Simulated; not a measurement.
# SbIn, a composed functional: a self-consistent calculation at fixed positions

Program: an electronic-structure code (development build), plane waves with its own PAW datasets. The cell matches entry 1538889 of the Crystallography Open Database, at 0.988 times its volume per atom.

## Input

Lengths are in Å, energies in eV and positions fractional. Keys for the starting density, mixing and convergence are left out.

```yaml
crystal:
  lattice:
    - [0.0, 3.22220747, 3.22220747]
    - [3.22220747, 0.0, 3.22220747]
    - [3.22220747, 3.22220747, 0.0]
  atoms:
    - { symbol: Sb, position: [0.25, 0.25, 0.25] }
    - { symbol: In, position: [0.0, 0.0, 0.0] }
kpoints:
  mp_grid: { grid: [5, 5, 5], shift: [0.0, 0.0, 0.0] }
magnetization:
  spin_polarized: false
scf:
  occupations: { method: methfessel_paxton, width: 0.0183 }
  lower_state_search: "off"
hamiltonian:
  pseudopotentials: { kind: paw }
  xc: { exchange: { pbe: 0.29, slater: 0.71 }, correlation: pbe }
basis:
  ecutwfc: 420
```

## Result

- Free energy: -11796.0719 eV per cell, -5898.0360 eV per atom (its zero depends on the PAW datasets)
- Energy extrapolated to zero smearing: -11796.0719 eV per cell
- Valence electrons: 28
- k-points at the start of the run: 10
- Spin: not polarised

Electrons near each atom are the smooth valence density's integral over a sphere (radii in Å: Sb 1.40, In 1.40). The spheres may overlap, only waves up to 11 Å⁻¹ are summed, and the values aren't ionic charges.

| Atom | Electrons |
|---|---|
| Sb 1 | 13.19 |
| In 2 | 11.52 |

Long-wave Fourier components of the smooth valence density, as its integral over the cell times exp(-iG·r), in electrons:

| h k l | d, Å | Re | Im |
|---|---|---|---|
| 0 0 1 | 3.721 | 8.87 | -10.4 |
| 0 1 0 | 3.721 | 8.87 | -10.4 |
| 1 0 0 | 3.721 | 8.87 | -10.4 |
| 1 1 1 | 3.721 | 8.87 | 10.4 |
| 0 1 1 | 3.222 | -1.40 | 0.00 |
| 1 0 1 | 3.222 | -1.40 | 0.00 |
| 1 1 0 | 3.222 | -1.40 | 0.00 |
| 0 1 -1 | 2.278 | 12.4 | 0.00 |
| 1 0 -1 | 2.278 | 12.4 | 0.00 |
| 1 1 2 | 2.278 | 12.4 | 0.00 |
| 1 2 1 | 2.278 | 12.4 | 0.00 |
| 1 -1 0 | 2.278 | 12.4 | 0.00 |
| 2 1 1 | 2.278 | 12.4 | 0.00 |
| 1 1 -1 | 1.943 | 4.48 | -5.58 |

This state isn't known to be the ground state.
